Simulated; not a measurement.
# Sm2Pt4, PBE: a self-consistent calculation at fixed positions

Program: an electronic-structure code (development build), plane waves with its own PAW datasets. The cell is strained, with displaced atoms. It was generated, and needn't be a real material.

## Input

Lengths are in Å, energies in eV and positions fractional. Keys for the starting density, mixing and convergence are left out.

```yaml
crystal:
  lattice:
    - [-0.01457, 3.737424, 3.792809]
    - [4.001168, -0.04901, 3.827249]
    - [3.88378, 3.654477, 0.068378]
  atoms:
    - { symbol: Sm, position: [0.995001, 0.026694, 0.941673] }
    - { symbol: Sm, position: [0.207332, 0.223312, 0.251064] }
    - { symbol: Pt, position: [0.61403, 0.643246, 0.602765] }
    - { symbol: Pt, position: [0.097751, 0.626775, 0.66514] }
    - { symbol: Pt, position: [0.606996, 0.65555, 0.181526] }
    - { symbol: Pt, position: [0.641065, 0.156435, 0.590042] }
kpoints:
  mp_grid: { grid: [4, 4, 4], shift: [0.0, 0.5, 0.0] }
magnetization:
  spin_polarized: true
scf:
  occupations: { method: fermi_dirac }
hamiltonian:
  pseudopotentials: { kind: paw }
  xc: pbe
basis:
  ecutwfc: 420
```

## Result

- Free energy: -66584.1993 eV per cell, -11097.3665 eV per atom (its zero depends on the PAW datasets)
- Energy extrapolated to zero smearing: -66583.9312 eV per cell
- Valence electrons: 104
- k-points at the start of the run: 32
- Spin: collinear
- Total spin moment of the cell: about 11.4 μB

Electrons near each atom are the smooth valence density's integral over a sphere (radii in Å: Sm 1.40, Pt 1.40). The spheres may overlap, only waves up to 11 Å⁻¹ are summed, and the values aren't ionic charges. The spin moments are the program's own, from other spheres that don't overlap.

| Atom | Electrons | Spin moment, μB |
|---|---|---|
| Sm 1 | 13.91 | 5.53 |
| Sm 2 | 13.99 | 5.48 |
| Pt 3 | 17.41 | -0.06 |
| Pt 4 | 17.19 | -0.06 |
| Pt 5 | 17.52 | -0.05 |
| Pt 6 | 17.24 | -0.07 |

Long-wave Fourier components of the smooth valence density, as its integral over the cell times exp(-iG·r), in electrons:

| h k l | d, Å | Re | Im |
|---|---|---|---|
| 0 1 0 | 4.475 | -5.24 | 7.68 |
| 1 0 0 | 4.426 | -4.28 | 9.98 |
| 1 1 1 | 4.402 | -19.3 | 1.12 |
| 0 0 1 | 4.299 | -13.5 | 7.87 |
| 0 1 1 | 3.947 | 3.37 | -1.08 |
| 1 1 0 | 3.775 | 1.03 | -6.60 |
| 1 0 1 | 3.719 | 7.81 | 1.31 |
| 1 2 1 | 2.765 | 13.0 | 1.12 |
| 1 -1 0 | 2.755 | 15.3 | 4.46 |
| 1 0 -1 | 2.692 | 16.1 | -12.6 |
| 2 1 1 | 2.662 | 12.7 | -0.13 |
| 1 1 2 | 2.661 | 15.7 | 10.2 |
| 0 1 -1 | 2.636 | 14.2 | -0.35 |
| 0 2 1 | 2.396 | 16.9 | 20.6 |

This state isn't known to be the ground state. An open f shell has many self-consistent states, and a run often ends in a higher one.
